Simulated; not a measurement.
# WCl6, r2SCAN: a self-consistent calculation at fixed positions

Program: an electronic-structure code (development build), plane waves with its own PAW datasets. The cell matches entry 1537510 of the Crystallography Open Database, at 1.026 times its volume per atom.

## Input

Lengths are in Å, energies in eV and positions fractional. Keys for the starting density, mixing and convergence are left out.

```yaml
crystal:
  lattice:
    - [3.07012142, 1.77253117, 5.60771193]
    - [-3.07012142, 1.77253117, 5.60771193]
    - [0.0, -3.54507243, 5.60771193]
  atoms:
    - { symbol: W, position: [0.0, 0.0, 0.0] }
    - { symbol: Cl, position: [0.375, 0.08, 0.785] }
    - { symbol: Cl, position: [0.785, 0.375, 0.08] }
    - { symbol: Cl, position: [0.08, 0.785, 0.375] }
    - { symbol: Cl, position: [0.625, 0.92, 0.215] }
    - { symbol: Cl, position: [0.215, 0.625, 0.92] }
    - { symbol: Cl, position: [0.92, 0.215, 0.625] }
kpoints:
  mp_grid: { grid: [4, 4, 4], shift: [0.5, 0.5, 0.5] }
magnetization:
  spin_polarized: false
scf:
  occupations: { method: fermi_dirac }
  lower_state_search: "off"
hamiltonian:
  pseudopotentials: { kind: paw }
  xc: r2scan
basis:
  ecutwfc: 500
```

## Result

- Free energy: -16905.6429 eV per cell, -2415.0918 eV per atom (its zero depends on the PAW datasets)
- Energy extrapolated to zero smearing: -16905.6429 eV per cell
- Valence electrons: 56
- k-points at the start of the run: 12
- Spin: not polarised

Electrons near each atom are the smooth valence density's integral over a sphere (radii in Å: W 1.40, Cl 1.28). The spheres may overlap, only waves up to 11 Å⁻¹ are summed, and the values aren't ionic charges.

| Atom | Electrons |
|---|---|
| W 1 | 12.70 |
| Cl 2 | 6.27 |
| Cl 3 | 6.27 |
| Cl 4 | 6.27 |
| Cl 5 | 6.27 |
| Cl 6 | 6.27 |
| Cl 7 | 6.27 |

Long-wave Fourier components of the smooth valence density, as its integral over the cell times exp(-iG·r), in electrons:

| h k l | d, Å | Re | Im |
|---|---|---|---|
| 1 1 1 | 5.608 | 13.3 | 0.00 |
| 0 0 1 | 5.070 | 14.8 | 0.00 |
| 0 1 0 | 5.070 | 14.8 | 0.00 |
| 1 0 0 | 5.070 | 14.8 | 0.00 |
| 1 1 0 | 4.495 | 12.3 | 0.00 |
| 0 1 1 | 4.495 | 12.3 | 0.00 |
| 1 0 1 | 4.495 | 12.3 | 0.00 |
| 1 1 2 | 3.299 | 6.27 | 0.00 |
| 1 2 1 | 3.299 | 6.27 | 0.00 |
| 2 1 1 | 3.299 | 6.27 | 0.00 |
| 0 1 -1 | 3.070 | -2.70 | 0.00 |
| 1 0 -1 | 3.070 | -2.70 | 0.00 |
| 1 -1 0 | 3.070 | -2.70 | 0.00 |
| 1 2 2 | 2.843 | 4.28 | 0.00 |

This state isn't known to be the ground state.
